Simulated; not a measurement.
# Hg8I4O4, RPBE: a self-consistent calculation at fixed positions

Program: an electronic-structure code (development build), plane waves with its own PAW datasets. The cell is strained, with displaced atoms. It was generated, and needn't be a real material. It carries a charge of -1 e.

## Input

Lengths are in Å, energies in eV and positions fractional. Keys for the starting density, mixing and convergence are left out.

```yaml
crystal:
  lattice:
    - [-0.001134, 6.982835, 0.026289]
    - [8.678199, -3.492848, -0.044202]
    - [1.352752, -0.024938, -6.475982]
  atoms:
    - { symbol: Hg, position: [0.747928, 0.863352, 0.768717] }
    - { symbol: Hg, position: [0.905148, 0.146085, 0.714024] }
    - { symbol: Hg, position: [0.229689, 0.12406, 0.193711] }
    - { symbol: Hg, position: [0.078814, 0.869366, 0.295272] }
    - { symbol: Hg, position: [0.36877, 0.501946, 0.804229] }
    - { symbol: Hg, position: [0.842837, 0.493405, 0.738891] }
    - { symbol: Hg, position: [0.651558, 0.496297, 0.225296] }
    - { symbol: Hg, position: [0.147152, 0.482656, 0.296351] }
    - { symbol: I, position: [0.456842, 0.245097, 0.668289] }
    - { symbol: I, position: [0.259672, 0.775808, 0.839901] }
    - { symbol: I, position: [0.539227, 0.756789, 0.324994] }
    - { symbol: I, position: [0.779716, 0.235852, 0.168394] }
    - { symbol: O, position: [0.653121, 0.589472, 0.83625] }
    - { symbol: O, position: [0.050447, 0.405878, 0.672234] }
    - { symbol: O, position: [0.333357, 0.412747, 0.15655] }
    - { symbol: O, position: [0.918548, 0.580685, 0.328679] }
kpoints:
  mp_grid: { grid: [3, 2, 3], shift: [0.5, 0.0, 0.5] }
magnetization:
  spin_polarized: false
scf:
  occupations: { method: fermi_dirac }
  lower_state_search: "off"
hamiltonian:
  pseudopotentials: { kind: paw }
  xc: rpbe
total_charge: -1
basis:
  ecutwfc: 420
```

## Result

- Free energy: -142967.6990 eV per cell, -8935.4812 eV per atom (its zero depends on the PAW datasets)
- Energy extrapolated to zero smearing: -142967.6465 eV per cell
- Valence electrons: 253
- k-points at the start of the run: 10
- Spin: not polarised

Electrons near each atom are the smooth valence density's integral over a sphere (radii in Å: Hg 1.40, I 1.40, O 0.95). The spheres may overlap, only waves up to 11 Å⁻¹ are summed, and the values aren't ionic charges.

| Atom | Electrons |
|---|---|
| Hg 1 | 18.64 |
| Hg 2 | 18.67 |
| Hg 3 | 18.89 |
| Hg 4 | 18.88 |
| Hg 5 | 18.90 |
| Hg 6 | 18.81 |
| Hg 7 | 18.87 |
| Hg 8 | 18.78 |
| I 9 | 15.17 |
| I 10 | 15.14 |
| I 11 | 15.15 |
| I 12 | 15.16 |
| O 13 | 5.75 |
| O 14 | 5.62 |
| O 15 | 5.66 |
| O 16 | 5.66 |

Long-wave Fourier components of the smooth valence density, as the integral over the cell of the density times exp(-iG·r), in electrons:

| h k l | d, Å | Re | Im |
|---|---|---|---|
| 0 1 0 | 8.488 | -39.6 | -3.64 |
| 0 0 1 | 6.471 | 3.52 | 0.55 |
| 1 0 0 | 6.461 | 7.69 | 3.89 |
| 1 -1 0 | 6.455 | 16.2 | 3.56 |
| 0 1 1 | 5.755 | -1.09 | -1.89 |
| 1 -1 -1 | 4.780 | 29.6 | 2.50 |
| 1 0 1 | 4.746 | -33.3 | -10.8 |
| 0 1 -1 | 4.697 | -1.92 | -0.81 |
| 1 0 -1 | 4.415 | 14.1 | 2.84 |
| 1 1 0 | 4.399 | 17.6 | -11.2 |
| 1 -2 0 | 4.394 | 16.1 | -3.32 |
| 1 -1 1 | 4.385 | -20.6 | -3.41 |
| 0 2 0 | 4.244 | 13.4 | 7.76 |
| 1 -2 -1 | 3.953 | 17.9 | 2.84 |

This state isn't known to be the ground state.
